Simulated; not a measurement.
# F6Br2, r2SCAN: a self-consistent calculation at fixed positions

Program: an electronic-structure code (development build), plane waves with its own PAW datasets. The cell is strained, with displaced atoms. It was generated, and needn't be a real material.

## Input

Lengths are in Å, energies in eV and positions fractional. Keys for the starting density, mixing and convergence are left out.

```yaml
crystal:
  lattice:
    - [2.685267, 3.721145, -0.023315]
    - [2.568243, -3.636, -0.007619]
    - [0.038552, 0.014233, -6.76734]
  atoms:
    - { symbol: F, position: [0.122002, 0.887168, 0.034451] }
    - { symbol: F, position: [0.884191, 0.109718, 0.540772] }
    - { symbol: F, position: [0.558359, 0.438924, 0.787544] }
    - { symbol: F, position: [0.429189, 0.544961, 0.284443] }
    - { symbol: F, position: [0.238862, 0.768631, 0.697077] }
    - { symbol: F, position: [0.756093, 0.249971, 0.193261] }
    - { symbol: Br, position: [0.347354, 0.668189, 0.923666] }
    - { symbol: Br, position: [0.657791, 0.344599, 0.428797] }
kpoints:
  mp_grid: { grid: [4, 4, 3], shift: [0.0, 0.5, 0.0] }
magnetization:
  spin_polarized: false
scf:
  occupations: { method: fermi_dirac, width: 0.087 }
  lower_state_search: "off"
hamiltonian:
  pseudopotentials: { kind: paw }
  xc: r2scan
total_charge: -1
basis:
  ecutwfc: 500
```

## Result

- Free energy: -10430.1542 eV per cell, -1303.7693 eV per atom (its zero depends on the PAW datasets)
- Energy extrapolated to zero smearing: -10430.0730 eV per cell
- Valence electrons: 57
- k-points at the start of the run: 24
- Spin: not polarised

Electrons near each atom are the smooth valence density's integral over a sphere (radii in Å: F 0.96, Br 1.40). The spheres may overlap, only waves up to 11 Å⁻¹ are summed, and the values aren't ionic charges.

| Atom | Electrons |
|---|---|
| F 1 | 6.75 |
| F 2 | 6.72 |
| F 3 | 6.74 |
| F 4 | 6.73 |
| F 5 | 6.78 |
| F 6 | 6.77 |
| Br 7 | 7.22 |
| Br 8 | 6.99 |

Long-wave Fourier components of the smooth valence density, as its integral over the cell times exp(-iG·r), in electrons:

| h k l | d, Å | Re | Im |
|---|---|---|---|
| 0 0 1 | 6.767 | 0.23 | 0.43 |
| 1 0 0 | 4.340 | -6.34 | -0.51 |
| 0 1 0 | 4.210 | -5.77 | -0.42 |
| 1 -1 0 | 3.677 | -4.29 | -1.06 |
| 1 0 1 | 3.673 | 6.83 | -7.88 |
| 1 0 -1 | 3.634 | -7.52 | -8.05 |
| 0 1 1 | 3.586 | -8.11 | 8.82 |
| 0 1 -1 | 3.564 | 7.88 | 6.56 |
| 0 0 2 | 3.384 | -4.93 | -2.43 |
| 1 -1 1 | 3.236 | 3.07 | -7.18 |
| 1 -1 -1 | 3.226 | -4.11 | -7.14 |
| 1 0 2 | 2.684 | 13.6 | -9.33 |
| 1 0 -2 | 2.653 | 12.6 | 9.95 |
| 0 1 2 | 2.646 | 13.4 | -9.29 |

This state isn't known to be the ground state.
